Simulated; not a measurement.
# N2CLi2, r2SCAN: a self-consistent calculation at fixed positions

Program: an electronic-structure code (development build), plane waves with its own PAW datasets. The cell is strained, with displaced atoms. It was generated, and needn't be a real material.

## Input

Lengths are in Å, energies in eV and positions fractional. Keys for the starting density, mixing and convergence are left out.

```yaml
crystal:
  lattice:
    - [-0.008371, 3.780566, 0.015836]
    - [3.755832, -0.008371, -0.066594]
    - [1.95201, 1.867483, -4.385163]
  atoms:
    - { symbol: "N", position: [0.129794, 0.141589, 0.715655] }
    - { symbol: "N", position: [0.863116, 0.888597, 0.274106] }
    - { symbol: C, position: [0.015043, 0.977252, 0.010855] }
    - { symbol: Li, position: [0.742209, 0.236558, 0.511216] }
    - { symbol: Li, position: [0.235071, 0.753253, 0.504549] }
kpoints:
  mp_grid: { grid: [5, 5, 4], shift: [0.0, 0.0, 0.0] }
magnetization:
  spin_polarized: false
scf:
  occupations: { method: fermi_dirac }
  lower_state_search: "off"
hamiltonian:
  pseudopotentials: { kind: paw }
  xc: r2scan
basis:
  ecutwfc: 500
```

## Result

- Free energy: -1434.9392 eV per cell, -286.9878 eV per atom (its zero depends on the PAW datasets)
- Energy extrapolated to zero smearing: -1434.9392 eV per cell
- Valence electrons: 20
- k-points at the start of the run: 51
- Spin: not polarised

Electrons near each atom are the smooth valence density's integral over a sphere (radii in Å: N 1.02, C 1.06, Li 1.40). The spheres may overlap, only waves up to 11 Å⁻¹ are summed, and the values aren't ionic charges.

| Atom | Electrons |
|---|---|
| N 1 | 5.26 |
| N 2 | 5.50 |
| C 3 | 5.25 |
| Li 4 | 3.14 |
| Li 5 | 3.13 |

Long-wave Fourier components of the smooth valence density, as the integral over the cell of the density times exp(-iG·r), in electrons:

| h k l | d, Å | Re | Im |
|---|---|---|---|
| 0 0 1 | 4.358 | -3.26 | 0.04 |
| 0 1 1 | 3.493 | 6.80 | -0.10 |
| 1 0 0 | 3.479 | 7.77 | -0.11 |
| 1 0 1 | 3.458 | 6.96 | -0.12 |
| 0 1 0 | 3.404 | 7.98 | -0.18 |
| 1 -1 0 | 2.669 | 4.55 | 0.16 |
| 1 1 1 | 2.658 | 4.54 | -0.48 |
| 0 1 2 | 2.338 | -3.41 | 0.10 |
| 1 0 -1 | 2.313 | -3.09 | 0.07 |
| 1 -1 -1 | 2.309 | 3.51 | 0.03 |
| 1 0 2 | 2.294 | -3.09 | -0.77 |
| 1 1 2 | 2.289 | 3.11 | -0.15 |
| 0 1 -1 | 2.259 | -3.12 | 0.85 |
| 1 1 0 | 2.250 | 4.30 | 0.48 |

This state isn't known to be the ground state.
